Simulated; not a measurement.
# YbSe, PBEsol: a self-consistent calculation at fixed positions

Program: an electronic-structure code (development build), plane waves with its own PAW datasets. The system is an isolated atom, molecule or cluster in a periodic box.

## Input

Lengths are in Å, energies in eV and positions fractional. Keys for the starting density, mixing and convergence are left out.

```yaml
crystal:
  lattice:
    - [14.682386, 0.0, 0.0]
    - [0.0, 12.415097, 0.0]
    - [0.0, 0.0, 10.346519]
  atoms:
    - { symbol: Yb, position: [0.644846, 0.107486, 0.800473] }
    - { symbol: Se, position: [0.429481, 0.167797, 0.711566] }
kpoints:
  mp_grid: { grid: [1, 1, 1], shift: [0.0, 0.0, 0.0] }
magnetization:
  spin_polarized: false
scf:
  occupations: { method: fermi_dirac }
  lower_state_search: "off"
hamiltonian:
  pseudopotentials: { kind: paw }
  xc: pbesol
basis:
  ecutwfc: 420
```

## Result

- Free energy: -19097.3832 eV per cell, -9548.6916 eV per atom (its zero depends on the PAW datasets)
- Energy extrapolated to zero smearing: -19097.2243 eV per cell
- Valence electrons: 40
- k-points at the start of the run: 1
- Spin: not polarised

Electrons near each atom are the smooth valence density's integral over a sphere (radii in Å: Yb 1.40, Se 1.40). The spheres may overlap, only waves up to 11 Å⁻¹ are summed, and the values aren't ionic charges.

| Atom | Electrons |
|---|---|
| Yb 1 | 21.90 |
| Se 2 | 14.64 |

Long-wave Fourier components of the smooth valence density, as its integral over the cell times exp(-iG·r), in electrons:

| h k l | d, Å | Re | Im |
|---|---|---|---|
| 1 0 0 | 14.682 | -28.8 | 11.3 |
| 0 1 0 | 12.415 | 25.7 | -28.2 |
| 0 0 1 | 10.347 | 3.27 | 36.8 |
| 1 1 0 | 9.480 | -12.5 | 31.4 |
| 1 -1 0 | 9.480 | -23.0 | -10.5 |
| 1 0 1 | 8.457 | -11.1 | -19.5 |
| 1 0 -1 | 8.457 | 9.33 | 33.5 |
| 0 1 1 | 7.948 | 29.6 | 22.6 |
| 0 1 -1 | 7.948 | -22.5 | -24.8 |
| 2 0 0 | 7.341 | 4.36 | -9.36 |
| 1 1 1 | 6.990 | -25.9 | -6.93 |
| 1 1 -1 | 6.990 | 32.0 | 16.3 |
| 1 -1 1 | 6.990 | 3.53 | -16.0 |
| 1 -1 -1 | 6.990 | -16.0 | 26.3 |

This state isn't known to be the ground state.
